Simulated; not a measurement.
# NiF2, PBE0: a self-consistent calculation at fixed positions

Program: an electronic-structure code (development build), plane waves with its own PAW datasets. The cell is a known structure type with other elements put in, at an estimated volume. It was generated, and needn't be a real material.

## Input

Lengths are in Å, energies in eV and positions fractional. Keys for the starting density, mixing and convergence are left out.

```yaml
crystal:
  lattice:
    - [2.5376077, 1.48158483, 0.0]
    - [2.5376077, -1.48158483, 0.0]
    - [0.65807602, 0.0, -4.68244816]
  atoms:
    - { symbol: Ni, position: [0.363, 0.363, 0.8], spin: -1.0 }
    - { symbol: F, position: [0.727, 0.727, 0.55] }
    - { symbol: F, position: [0.0, 0.0, 0.0] }
kpoints:
  mp_grid: { grid: [4, 4, 2], shift: [0, 0, 0] }
magnetization:
  spin_polarized: true
scf:
  occupations: { method: fermi_dirac }
hamiltonian:
  pseudopotentials: { kind: paw }
  xc: pbe0
basis:
  ecutwfc: 420
```

## Result

The hybrid ran on the mesh above. Its free energy and density were then corrected to a 7×7×4 mesh, by adding the change that a PBE run showed between the two meshes.

- Free energy: -7455.4898 eV per cell, -2485.1633 eV per atom (its zero depends on the PAW datasets)
- Valence electrons: 32
- k-points at the start of the run: 14
- Spin: collinear
- Total spin moment of the cell: about -2.0 μB

Electrons near each atom are the smooth valence density's integral over a sphere (radii in Å: Ni 1.38, F 0.96). The spheres may overlap, only waves up to 11 Å⁻¹ are summed, and the values aren't ionic charges. The spin moments are the program's own, from other spheres that don't overlap.

| Atom | Electrons | Spin moment, μB |
|---|---|---|
| Ni 1 | 17.73 | -1.73 |
| F 2 | 6.74 | -0.11 |
| F 3 | 6.80 | -0.10 |

Long-wave Fourier components of the smooth valence density, as its integral over the cell times exp(-iG·r), in electrons:

| h k l | d, Å | Re | Im |
|---|---|---|---|
| 0 0 1 | 4.682 | 5.06 | 16.7 |
| 0 1 0 | 2.553 | -3.80 | -4.46 |
| 1 0 0 | 2.553 | -3.80 | -4.46 |
| 1 1 0 | 2.513 | -1.63 | 10.7 |
| 1 1 1 | 2.355 | -2.30 | 1.81 |
| 0 0 2 | 2.341 | -1.16 | 4.23 |
| 0 1 1 | 2.311 | 9.89 | -14.5 |
| 1 0 1 | 2.311 | 9.89 | -14.5 |
| 0 1 -1 | 2.177 | -4.05 | 0.41 |
| 1 0 -1 | 2.177 | -4.05 | 0.41 |
| 1 1 -1 | 2.096 | 17.4 | 7.28 |
| 1 1 2 | 1.846 | -4.31 | -7.50 |
| 0 1 2 | 1.790 | 14.4 | 5.28 |
| 1 0 2 | 1.790 | 14.4 | 5.28 |

This state isn't known to be the ground state.
